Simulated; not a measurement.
# PaO2, PBE +U: a self-consistent calculation at fixed positions

Program: an electronic-structure code (development build), plane waves with its own PAW datasets. The cell is strained, with displaced atoms. It was generated, and needn't be a real material.

## Input

Lengths are in Å, energies in eV and positions fractional. Keys for the starting density, mixing and convergence are left out.

```yaml
crystal:
  lattice:
    - [-0.017025, 2.81845, 2.786018]
    - [2.750204, -0.033861, 2.802855]
    - [2.729259, 2.814342, -0.012917]
  atoms:
    - { symbol: Pa, position: [0.009247, 0.980953, 0.005766] }
    - { symbol: O, position: [0.272044, 0.18061, 0.254337] }
    - { symbol: O, position: [0.738943, 0.75773, 0.708847] }
kpoints:
  mp_grid: { grid: [6, 6, 6], shift: [0.5, 0.0, 0.0] }
magnetization:
  spin_polarized: false
scf:
  occupations: { method: fermi_dirac }
  lower_state_search: "off"
hamiltonian:
  pseudopotentials: { kind: paw }
  xc: pbe
  hubbard:
    projectors: all-electron-ortho-atomic
    sites: [{ species: Pa, l: f, u_eff: 7.19 }]
basis:
  ecutwfc: 420
```

## Result

- Free energy: -14783.9484 eV per cell, -4927.9828 eV per atom (its zero depends on the PAW datasets)
- Energy extrapolated to zero smearing: -14783.9149 eV per cell
- Valence electrons: 25
- k-points at the start of the run: 108
- Spin: not polarised

Electrons near each atom are the smooth valence density's integral over a sphere (radii in Å: Pa 1.40, O 0.95). The spheres may overlap, only waves up to 11 Å⁻¹ are summed, and the values aren't ionic charges.

| Atom | Electrons |
|---|---|
| Pa 1 | 9.65 |
| O 2 | 5.75 |
| O 3 | 5.75 |

Eigenvalues of the Hubbard occupation matrices (for one spin):

- Pa 1 5f: 0.02 0.02 0.03 0.03 0.03 0.09 0.52

Long-wave Fourier components of the smooth valence density, as the integral over the cell of the density times exp(-iG·r), in electrons:

| h k l | d, Å | Re | Im |
|---|---|---|---|
| 0 1 0 | 3.253 | 7.60 | 1.08 |
| 1 0 0 | 3.228 | 4.31 | -0.27 |
| 0 0 1 | 3.220 | 3.97 | -0.35 |
| 1 1 1 | 3.201 | 5.27 | 0.15 |
| 1 0 1 | 2.833 | -4.24 | -1.10 |
| 1 1 0 | 2.801 | -4.35 | -1.13 |
| 0 1 1 | 2.748 | -4.15 | -2.28 |
| 0 1 -1 | 2.002 | 7.35 | 0.70 |
| 1 -1 0 | 1.986 | 7.18 | -1.58 |
| 2 1 1 | 1.981 | 7.48 | 1.37 |
| 1 2 1 | 1.963 | 6.72 | 2.84 |
| 1 0 -1 | 1.960 | 7.38 | -0.92 |
| 1 1 2 | 1.959 | 6.94 | 2.22 |
| 1 -1 1 | 1.713 | -1.43 | 0.09 |

This state isn't known to be the ground state.
